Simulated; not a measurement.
# Ba2Zn2Ge2F2, a composed functional: a self-consistent calculation at fixed positions

Program: an electronic-structure code (development build), plane waves with its own PAW datasets. The cell is a known structure type with other elements put in, then strained and with its atoms displaced. It was generated, and needn't be a real material.

## Input

Lengths are in Å, energies in eV and positions fractional. Keys for the starting density, mixing and convergence are left out.

```yaml
crystal:
  lattice:
    - [4.195189, 0.003911, -0.027604]
    - [0.003911, 4.318991, -0.079078]
    - [-0.062811, -0.179935, 9.488042]
  atoms:
    - { symbol: Ba, position: [0.266692, 0.219293, 0.334337] }
    - { symbol: Ba, position: [0.740502, 0.765412, 0.662812] }
    - { symbol: Zn, position: [0.261162, 0.757124, 0.993853] }
    - { symbol: Zn, position: [0.785009, 0.268424, 0.977432] }
    - { symbol: Ge, position: [0.727392, 0.750581, 0.152693] }
    - { symbol: Ge, position: [0.224005, 0.255195, 0.837632] }
    - { symbol: F, position: [0.234656, 0.765625, 0.513529] }
    - { symbol: F, position: [0.738109, 0.239712, 0.500635] }
kpoints:
  mp_grid: { grid: [4, 4, 2], shift: [0.0, 0.5, 0.0] }
magnetization:
  spin_polarized: false
scf:
  occupations: { method: fermi_dirac }
  lower_state_search: "off"
hamiltonian:
  pseudopotentials: { kind: paw }
  xc: { exchange: r2scan, correlation: pbe }
basis:
  ecutwfc: 500
```

## Result

- Free energy: -28809.9166 eV per cell, -3601.2396 eV per atom (its zero depends on the PAW datasets)
- Energy extrapolated to zero smearing: -28809.8803 eV per cell
- Valence electrons: 86
- k-points at the start of the run: 16
- Spin: not polarised

Electrons near each atom are the smooth valence density's integral over a sphere (radii in Å: Ba 1.40, Zn 1.40, Ge 1.40, F 0.96). The spheres may overlap, only waves up to 11 Å⁻¹ are summed, and the values aren't ionic charges.

| Atom | Electrons |
|---|---|
| Ba 1 | 7.36 |
| Ba 2 | 7.40 |
| Zn 3 | 11.29 |
| Zn 4 | 11.31 |
| Ge 5 | 12.94 |
| Ge 6 | 13.09 |
| F 7 | 6.76 |
| F 8 | 6.76 |

Long-wave Fourier components of the smooth valence density, as its integral over the cell times exp(-iG·r), in electrons:

| h k l | d, Å | Re | Im |
|---|---|---|---|
| 0 0 1 | 9.482 | 14.9 | 3.06 |
| 0 0 2 | 4.741 | 17.5 | 1.78 |
| 0 1 0 | 4.317 | 1.65 | 0.13 |
| 1 0 0 | 4.195 | 0.94 | -0.14 |
| 0 1 -1 | 3.985 | -13.0 | 1.49 |
| 0 1 1 | 3.875 | 7.91 | -0.22 |
| 1 0 -1 | 3.855 | -7.54 | -3.17 |
| 1 0 1 | 3.818 | 11.0 | 3.43 |
| 0 1 -2 | 3.253 | -28.2 | 1.86 |
| 1 0 -2 | 3.162 | -20.6 | -2.31 |
| 0 0 3 | 3.161 | -6.90 | 4.51 |
| 0 1 2 | 3.134 | 27.2 | 1.08 |
| 1 0 2 | 3.121 | 23.1 | 3.82 |
| 1 1 0 | 3.011 | 1.33 | -5.80 |

This state isn't known to be the ground state.
